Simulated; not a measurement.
# Se8Lu4Cd2, PBE: a self-consistent calculation at fixed positions

Program: an electronic-structure code (development build), plane waves with its own PAW datasets. The cell is a known structure type with other elements put in, then strained and with its atoms displaced. It was generated, and needn't be a real material.

## Input

Lengths are in Å, energies in eV and positions fractional. Keys for the starting density, mixing and convergence are left out.

```yaml
crystal:
  lattice:
    - [0.283978, 5.654507, 5.592132]
    - [5.831588, 0.087046, 5.789064]
    - [5.816362, 5.836214, 0.102271]
  atoms:
    - { symbol: Se, position: [0.37835, 0.379554, 0.38371] }
    - { symbol: Se, position: [0.387046, 0.878693, 0.869326] }
    - { symbol: Se, position: [0.368561, 0.381484, 0.862788] }
    - { symbol: Se, position: [0.864536, 0.383712, 0.875837] }
    - { symbol: Se, position: [0.861063, 0.381185, 0.370404] }
    - { symbol: Se, position: [0.892829, 0.873857, 0.864149] }
    - { symbol: Se, position: [0.376723, 0.862776, 0.381148] }
    - { symbol: Se, position: [0.87959, 0.854953, 0.395409] }
    - { symbol: Lu, position: [0.635761, 0.623898, 0.625761] }
    - { symbol: Lu, position: [0.136736, 0.619483, 0.618721] }
    - { symbol: Lu, position: [0.615672, 0.623858, 0.136815] }
    - { symbol: Lu, position: [0.62557, 0.127937, 0.630223] }
    - { symbol: Cd, position: [0.003888, 0.992361, 0.999663] }
    - { symbol: Cd, position: [0.258004, 0.25591, 0.244053] }
kpoints:
  mp_grid: { grid: [3, 3, 3], shift: [0.5, 0.0, 0.0] }
magnetization:
  spin_polarized: false
scf:
  occupations: { method: fermi_dirac }
  lower_state_search: "off"
hamiltonian:
  pseudopotentials: { kind: paw }
  xc: pbe
basis:
  ecutwfc: 420
```

## Result

- Free energy: -119210.6627 eV per cell, -8515.0473 eV per atom (its zero depends on the PAW datasets)
- Energy extrapolated to zero smearing: -119210.6619 eV per cell
- Valence electrons: 268
- k-points at the start of the run: 14
- Spin: not polarised

Electrons near each atom are the smooth valence density's integral over a sphere (radii in Å: Se 1.40, Lu 1.40, Cd 1.40). The spheres may overlap, only waves up to 11 Å⁻¹ are summed, and the values aren't ionic charges.

| Atom | Electrons |
|---|---|
| Se 1 | 15.21 |
| Se 2 | 15.23 |
| Se 3 | 15.21 |
| Se 4 | 15.16 |
| Se 5 | 15.22 |
| Se 6 | 15.15 |
| Se 7 | 15.18 |
| Se 8 | 15.20 |
| Lu 9 | 22.82 |
| Lu 10 | 22.91 |
| Lu 11 | 22.84 |
| Lu 12 | 22.83 |
| Cd 13 | 18.92 |
| Cd 14 | 18.85 |

Long-wave Fourier components of the smooth valence density, as its integral over the cell times exp(-iG·r), in electrons:

| h k l | d, Å | Re | Im |
|---|---|---|---|
| 1 1 1 | 6.731 | -16.5 | -17.0 |
| 0 1 0 | 6.598 | -19.3 | 17.2 |
| 0 0 1 | 6.571 | -18.1 | 16.6 |
| 1 0 0 | 6.296 | -16.5 | 13.1 |
| 1 0 1 | 5.696 | 0.79 | 0.21 |
| 0 1 1 | 5.671 | 4.51 | 0.78 |
| 1 1 0 | 5.633 | 2.72 | 1.95 |
| 1 1 2 | 4.119 | 32.0 | 4.97 |
| 1 2 1 | 4.108 | 31.6 | 5.57 |
| 0 1 -1 | 4.043 | 31.8 | -6.87 |
| 2 1 1 | 3.969 | 31.5 | 7.37 |
| 1 -1 0 | 3.926 | 30.9 | -3.64 |
| 1 0 -1 | 3.894 | 30.9 | -3.52 |
| 1 2 2 | 3.511 | 36.4 | -44.8 |

This state isn't known to be the ground state.
